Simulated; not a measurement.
# Se2LuRu2, PBE: a self-consistent calculation at fixed positions

Program: an electronic-structure code (development build), plane waves with its own PAW datasets. The cell is a known structure type with other elements put in, at an estimated volume. It was generated, and needn't be a real material.

## Input

Lengths are in Å, energies in eV and positions fractional. Keys for the starting density, mixing and convergence are left out.

```yaml
crystal:
  lattice:
    - [0.0, 3.949961, 0.0]
    - [3.949961, 0.0, 0.0]
    - [1.97498, 1.97498, -6.813378]
  atoms:
    - { symbol: Se, position: [0.36, 0.36, 0.28] }
    - { symbol: Se, position: [0.64, 0.64, 0.72] }
    - { symbol: Lu, position: [0.0, 0.0, 0.0] }
    - { symbol: Ru, position: [0.75, 0.25, 0.5] }
    - { symbol: Ru, position: [0.25, 0.75, 0.5] }
kpoints:
  mp_grid: { grid: [5, 5, 3], shift: [0.0, 0.0, 0.0] }
magnetization:
  spin_polarized: false
scf:
  occupations: { method: fermi_dirac }
  lower_state_search: "off"
hamiltonian:
  pseudopotentials: { kind: paw }
  xc: pbe
basis:
  ecutwfc: 420
```

## Result

- Free energy: -37428.6805 eV per cell, -7485.7361 eV per atom (its zero depends on the PAW datasets)
- Energy extrapolated to zero smearing: -37428.6215 eV per cell
- Valence electrons: 89
- k-points at the start of the run: 24
- Spin: not polarised

Electrons near each atom are the smooth valence density's integral over a sphere (radii in Å: Se 1.40, Lu 1.40, Ru 1.40). The spheres may overlap, only waves up to 11 Å⁻¹ are summed, and the values aren't ionic charges.

| Atom | Electrons |
|---|---|
| Se 1 | 15.28 |
| Se 2 | 15.28 |
| Lu 3 | 22.59 |
| Ru 4 | 15.32 |
| Ru 5 | 15.32 |

Long-wave Fourier components of the smooth valence density, as its integral over the cell times exp(-iG·r), in electrons:

| h k l | d, Å | Re | Im |
|---|---|---|---|
| 0 0 1 | 6.813 | -11.6 | 0.00 |
| 0 1 1 | 3.794 | 3.42 | 0.00 |
| 1 0 1 | 3.794 | 3.42 | 0.00 |
| 0 1 0 | 3.794 | 3.42 | 0.00 |
| 1 0 0 | 3.794 | 3.42 | 0.00 |
| 0 0 2 | 3.407 | 18.1 | 0.00 |
| 0 1 2 | 2.981 | 35.9 | 0.00 |
| 0 1 -1 | 2.981 | 35.8 | 0.00 |
| 1 0 2 | 2.981 | 35.9 | 0.00 |
| 1 0 -1 | 2.981 | 35.8 | 0.00 |
| 1 1 1 | 2.793 | 18.9 | 0.00 |
| 1 -1 0 | 2.793 | 18.9 | 0.00 |
| 1 1 0 | 2.584 | 28.5 | 0.00 |
| 1 1 2 | 2.584 | 28.5 | 0.00 |

This state isn't known to be the ground state.
